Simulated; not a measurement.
# Cu, a composed functional: a self-consistent calculation at fixed positions

Program: an electronic-structure code (development build), plane waves with its own PAW datasets. The cell is a known structure type with other elements put in, then strained and with its atoms displaced. It was generated, and needn't be a real material.

## Input

Lengths are in Å, energies in eV and positions fractional. Keys for the starting density, mixing and convergence are left out.

```yaml
crystal:
  lattice:
    - [-0.003882, 1.743678, 1.758093]
    - [1.75308, -0.016945, 1.771155]
    - [1.743261, 1.746922, -0.007126]
  atoms:
    - { symbol: Cu, position: [0.98318, 0.143826, 0.899626], spin: 1.0 }
kpoints:
  mp_grid: { grid: [5, 5, 5], shift: [0, 0, 0] }
magnetization:
  spin_polarized: true
scf:
  occupations: { method: fermi_dirac, width: 0.025 }
hamiltonian:
  pseudopotentials: { kind: paw }
  xc:
    exchange: pbe
    correlation: pbe
    exx: { coeff: 0.118, omega: 0.166 }
basis:
  ecutwfc: 420
```

## Result

The hybrid ran on the mesh above. Its free energy and density were then corrected to a 9×9×9 mesh, by adding the change that a PBE run showed between the two meshes.

- Free energy: -6624.6387 eV per cell, -6624.6387 eV per atom (its zero depends on the PAW datasets)
- Valence electrons: 19
- k-points at the start of the run: 63
- Spin: collinear, with every site's spin moment under 0.01 μB

Electrons near each atom are the smooth valence density's integral over a sphere (radii in Å: Cu 1.40). The spheres may overlap, only waves up to 11 Å⁻¹ are summed, and the values aren't ionic charges.

| Atom | Electrons |
|---|---|
| Cu 1 | 19.10 |

Long-wave Fourier components of the smooth valence density, as its integral over the cell times exp(-iG·r), in electrons:

| h k l | d, Å | Re | Im |
|---|---|---|---|
| 0 1 0 | 2.045 | 7.16 | -9.08 |
| 0 0 1 | 2.029 | 9.29 | 6.78 |
| 1 0 0 | 2.024 | 11.4 | 1.21 |
| 1 1 1 | 2.018 | 11.3 | -1.91 |
| 1 1 0 | 1.768 | 7.14 | -7.33 |
| 1 0 1 | 1.754 | 7.53 | 6.82 |
| 0 1 1 | 1.750 | 9.76 | -2.73 |
| 0 1 -1 | 1.252 | 0.24 | -6.72 |
| 1 2 1 | 1.246 | 3.19 | -5.85 |
| 1 -1 0 | 1.244 | 3.53 | 5.62 |
| 1 0 -1 | 1.242 | 5.74 | -3.32 |
| 2 1 1 | 1.238 | 6.58 | -0.41 |
| 1 1 2 | 1.234 | 5.87 | 2.93 |
| 1 2 0 | 1.069 | -0.66 | -5.00 |

This state isn't known to be the ground state.
